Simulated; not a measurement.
# BaMg2Li2Ge2Pt3Y, PBEsol: a self-consistent calculation at fixed positions

Program: an electronic-structure code (development build), plane waves with its own PAW datasets. The cell is a stack of two films. It was generated, and needn't be a real material.

## Input

Lengths are in Å, energies in eV and positions fractional. Keys for the starting density, mixing and convergence are left out.

```yaml
crystal:
  lattice:
    - [4.304586, -0.15562, 0.02822]
    - [-0.998329, -3.947263, -0.052744]
    - [0.089871, 0.15515, 14.022196]
  atoms:
    - { symbol: Ba, position: [0.535826, 0.181699, 0.331493] }
    - { symbol: Mg, position: [0.575226, 0.203674, 0.064853] }
    - { symbol: Mg, position: [0.590832, 0.155602, 0.603064] }
    - { symbol: Li, position: [0.229667, 0.55273, 0.530409] }
    - { symbol: Li, position: [0.906411, 0.830613, 0.136477] }
    - { symbol: Ge, position: [0.945357, 0.857085, 0.498011] }
    - { symbol: Ge, position: [0.202778, 0.503042, 0.161103] }
    - { symbol: Pt, position: [0.824213, 0.821909, 0.910525] }
    - { symbol: Pt, position: [0.338176, 0.32489, 0.904937] }
    - { symbol: Pt, position: [0.816829, 0.325721, 0.780143] }
    - { symbol: "Y", position: [0.33585, 0.813258, 0.77099] }
kpoints:
  mp_grid: { grid: [4, 5, 2], shift: [0.5, 0.0, 0.5] }
magnetization:
  spin_polarized: false
scf:
  occupations: { method: fermi_dirac }
  lower_state_search: "off"
hamiltonian:
  pseudopotentials: { kind: paw }
  xc: pbesol
basis:
  ecutwfc: 420
```

## Result

- Free energy: -59547.3221 eV per cell, -5413.3929 eV per atom (its zero depends on the PAW datasets)
- Energy extrapolated to zero smearing: -59547.2282 eV per cell
- Valence electrons: 129
- k-points at the start of the run: 20
- Spin: not polarised

Electrons near each atom are the smooth valence density's integral over a sphere (radii in Å: Ba 1.40, Mg 1.40, Li 1.40, Ge 1.40, Pt 1.40, Y 1.40). The spheres may overlap, only waves up to 11 Å⁻¹ are summed, and the values aren't ionic charges.

| Atom | Electrons |
|---|---|
| Ba 1 | 7.37 |
| Mg 2 | 9.01 |
| Mg 3 | 9.03 |
| Li 4 | 3.21 |
| Li 5 | 3.10 |
| Ge 6 | 12.90 |
| Ge 7 | 12.89 |
| Pt 8 | 17.00 |
| Pt 9 | 17.09 |
| Pt 10 | 17.13 |
| Y 11 | 9.16 |

Long-wave Fourier components of the smooth valence density, as its integral over the cell times exp(-iG·r), in electrons:

| h k l | d, Å | Re | Im |
|---|---|---|---|
| 0 0 1 | 14.018 | 23.3 | 27.3 |
| 0 0 2 | 7.009 | 2.90 | 14.7 |
| 0 0 3 | 4.673 | -31.3 | 7.60 |
| 1 0 0 | 4.211 | -2.17 | 8.26 |
| 1 0 1 | 4.042 | -21.0 | -5.05 |
| 1 0 -1 | 4.025 | 7.27 | -5.16 |
| 0 1 0 | 3.980 | -0.05 | -12.7 |
| 0 1 -1 | 3.852 | -17.6 | -13.0 |
| 0 1 1 | 3.806 | -9.10 | -4.00 |
| 1 0 2 | 3.622 | -3.18 | 7.37 |
| 1 0 -2 | 3.598 | 9.17 | 1.56 |
| 0 0 4 | 3.505 | -7.57 | -0.76 |
| 0 1 -2 | 3.496 | 17.5 | 5.87 |
| 0 1 2 | 3.427 | 10.8 | 12.8 |

This state isn't known to be the ground state.
